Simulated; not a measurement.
# TlBiPt2, a composed functional: a self-consistent calculation at fixed positions

Program: an electronic-structure code (development build), plane waves with its own PAW datasets. The cell is a known structure type with other elements put in, at an estimated volume. It was generated, and needn't be a real material.

## Input

Lengths are in Å, energies in eV and positions fractional. Keys for the starting density, mixing and convergence are left out.

```yaml
crystal:
  lattice:
    - [1.984541, 3.437322, 0.0]
    - [-1.984541, 3.437322, 0.0]
    - [0.0, -2.291548, 7.050821]
  atoms:
    - { symbol: Tl, position: [0.5, 0.5, 0.5] }
    - { symbol: Bi, position: [0.0, 0.0, 0.0] }
    - { symbol: Pt, position: [0.2624, 0.2624, 0.7872] }
    - { symbol: Pt, position: [0.7376, 0.7376, 0.2128] }
kpoints:
  mp_grid: { grid: [5, 5, 3], shift: [0.5, 0.5, 0.0] }
magnetization:
  spin_polarized: false
scf:
  occupations: { method: methfessel_paxton, width: 0.0815 }
  lower_state_search: "off"
hamiltonian:
  pseudopotentials: { kind: paw }
  xc:
    exchange: { pbe: { weight: 1.0, kappa: 0.515, mu: 0.213 } }
    correlation: pbe
basis:
  ecutwfc: 420
```

## Result

- Free energy: -48786.7287 eV per cell, -12196.6822 eV per atom (its zero depends on the PAW datasets)
- Energy extrapolated to zero smearing: -48786.7284 eV per cell
- Valence electrons: 64
- k-points at the start of the run: 24
- Spin: not polarised

Electrons near each atom are the smooth valence density's integral over a sphere (radii in Å: Tl 1.40, Bi 1.40, Pt 1.40). The spheres may overlap, only waves up to 11 Å⁻¹ are summed, and the values aren't ionic charges.

| Atom | Electrons |
|---|---|
| Tl 1 | 11.20 |
| Bi 2 | 12.95 |
| Pt 3 | 16.94 |
| Pt 4 | 16.94 |

Long-wave Fourier components of the smooth valence density, as its integral over the cell times exp(-iG·r), in electrons:

| h k l | d, Å | Re | Im |
|---|---|---|---|
| 0 0 1 | 7.051 | 9.25 | 0.00 |
| 0 0 2 | 3.525 | -4.96 | 0.00 |
| 1 0 0 | 3.393 | -0.80 | 0.00 |
| 0 1 0 | 3.393 | -0.80 | 0.00 |
| 1 1 -1 | 3.393 | -0.80 | 0.00 |
| 1 0 -1 | 3.269 | -7.09 | 0.00 |
| 0 1 -1 | 3.269 | -7.09 | 0.00 |
| 1 1 0 | 3.269 | -7.08 | 0.00 |
| 1 0 1 | 2.882 | 33.9 | 0.00 |
| 0 1 1 | 2.882 | 33.9 | 0.00 |
| 1 1 -2 | 2.882 | 33.9 | 0.00 |
| 1 0 -2 | 2.668 | -6.53 | 0.00 |
| 0 1 -2 | 2.668 | -6.53 | 0.00 |
| 1 1 1 | 2.668 | -6.54 | 0.00 |

This state isn't known to be the ground state.
